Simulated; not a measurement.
# Ge4Te4, a composed functional: a self-consistent calculation at fixed positions

Program: an electronic-structure code (development build), plane waves with its own PAW datasets. The cell is a known structure type with other elements put in, at an estimated volume. It was generated, and needn't be a real material.

## Input

Lengths are in Å, energies in eV and positions fractional. Keys for the starting density, mixing and convergence are left out.

```yaml
crystal:
  lattice:
    - [4.715253, 0.0, 0.0]
    - [0.0, 11.595236, 0.0]
    - [0.0, 0.0, 4.125846]
  atoms:
    - { symbol: Ge, position: [0.111, 0.121, 0.25] }
    - { symbol: Ge, position: [0.889, 0.879, 0.75] }
    - { symbol: Ge, position: [0.611, 0.379, 0.75] }
    - { symbol: Ge, position: [0.389, 0.621, 0.25] }
    - { symbol: Te, position: [0.5, 0.854, 0.25] }
    - { symbol: Te, position: [0.5, 0.146, 0.75] }
    - { symbol: Te, position: [0.0, 0.646, 0.75] }
    - { symbol: Te, position: [0.0, 0.354, 0.25] }
kpoints:
  mp_grid: { grid: [4, 2, 4], shift: [0.5, 0.5, 0.5] }
magnetization:
  spin_polarized: false
scf:
  occupations: { method: cold, width: 0.0124 }
  lower_state_search: "off"
hamiltonian:
  pseudopotentials: { kind: paw }
  xc: { exchange: { pbe: 0.75, rpbe: 0.25 }, correlation: pbe }
basis:
  ecutwfc: 420
```

## Result

- Free energy: -45114.6958 eV per cell, -5639.3370 eV per atom (its zero depends on the PAW datasets)
- Energy extrapolated to zero smearing: -45114.6958 eV per cell
- Valence electrons: 120
- k-points at the start of the run: 4
- Spin: not polarised

Electrons near each atom are the smooth valence density's integral over a sphere (radii in Å: Ge 1.40, Te 1.40). The spheres may overlap, only waves up to 11 Å⁻¹ are summed, and the values aren't ionic charges.

| Atom | Electrons |
|---|---|
| Ge 1 | 12.63 |
| Ge 2 | 12.63 |
| Ge 3 | 12.63 |
| Ge 4 | 12.63 |
| Te 5 | 14.10 |
| Te 6 | 14.10 |
| Te 7 | 14.10 |
| Te 8 | 14.10 |

Long-wave Fourier components of the smooth valence density, as its integral over the cell times exp(-iG·r), in electrons:

| h k l | d, Å | Re | Im |
|---|---|---|---|
| 0 2 0 | 5.798 | -11.6 | 0.00 |
| 1 1 0 | 4.368 | -4.06 | 0.00 |
| 1 -1 0 | 4.368 | -4.06 | 0.00 |
| 1 2 0 | 3.658 | -27.2 | 0.00 |
| 1 -2 0 | 3.658 | 27.2 | 0.00 |
| 0 2 1 | 3.361 | -1.02 | 0.00 |
| 0 2 -1 | 3.361 | 1.02 | 0.00 |
| 1 0 1 | 3.105 | -25.1 | 0.00 |
| 1 0 -1 | 3.105 | 25.1 | 0.00 |
| 1 1 1 | 2.999 | -50.2 | 0.00 |
| 1 1 -1 | 2.999 | 50.2 | 0.00 |
| 1 -1 1 | 2.999 | 50.2 | 0.00 |
| 1 -1 -1 | 2.999 | -50.2 | 0.00 |
| 1 3 0 | 2.989 | 15.5 | 0.00 |

This state isn't known to be the ground state.
